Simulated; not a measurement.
# CaS, HSE06: a self-consistent calculation at fixed positions

Program: an electronic-structure code (development build), plane waves with its own PAW datasets. The cell matches entry 1011236 of the Crystallography Open Database, at 0.974 times its volume per atom.

## Input

Lengths are in Å, energies in eV and positions fractional. Keys for the starting density, mixing and convergence are left out.

```yaml
crystal:
  lattice:
    - [0.0, 2.818496, 2.818496]
    - [2.818496, 0.0, 2.818496]
    - [2.818496, 2.818496, 0.0]
  atoms:
    - { symbol: Ca, position: [0.0, 0.0, 0.0] }
    - { symbol: S, position: [0.5, 0.5, 0.5] }
kpoints:
  mp_grid: { grid: [3, 3, 3], shift: [0, 0, 0] }
magnetization:
  spin_polarized: false
scf:
  occupations: { method: fermi_dirac }
hamiltonian:
  pseudopotentials: { kind: paw }
  xc: hse06
basis:
  ecutwfc: 420
```

## Result

The hybrid ran on the mesh above. Its free energy and density were then corrected to a 6×6×6 mesh, by adding the change that a PBE run showed between the two meshes.

- Free energy: -2724.8007 eV per cell, -1362.4003 eV per atom (its zero depends on the PAW datasets)
- Valence electrons: 16
- k-points at the start of the run: 4
- Spin: not polarised

Electrons near each atom are the smooth valence density's integral over a sphere (radii in Å: Ca 1.40, S 1.32). The spheres may overlap, only waves up to 11 Å⁻¹ are summed, and the values aren't ionic charges.

| Atom | Electrons |
|---|---|
| Ca 1 | 8.46 |
| S 2 | 5.45 |

Long-wave Fourier components of the smooth valence density, as its integral over the cell times exp(-iG·r), in electrons:

| h k l | d, Å | Re | Im |
|---|---|---|---|
| 0 0 1 | 3.255 | 2.88 | 0.00 |
| 0 1 0 | 3.255 | 2.88 | 0.00 |
| 1 0 0 | 3.255 | 2.88 | 0.00 |
| 1 1 1 | 3.255 | 2.88 | 0.00 |
| 0 1 1 | 2.818 | 7.73 | 0.00 |
| 1 0 1 | 2.818 | 7.73 | 0.00 |
| 1 1 0 | 2.818 | 7.73 | 0.00 |
| 0 1 -1 | 1.993 | 4.30 | 0.00 |
| 1 0 -1 | 1.993 | 4.30 | 0.00 |
| 1 1 2 | 1.993 | 4.30 | 0.00 |
| 1 2 1 | 1.993 | 4.30 | 0.00 |
| 1 -1 0 | 1.993 | 4.30 | 0.00 |
| 2 1 1 | 1.993 | 4.30 | 0.00 |
| 0 1 2 | 1.700 | 2.51 | 0.00 |

This state isn't known to be the ground state.
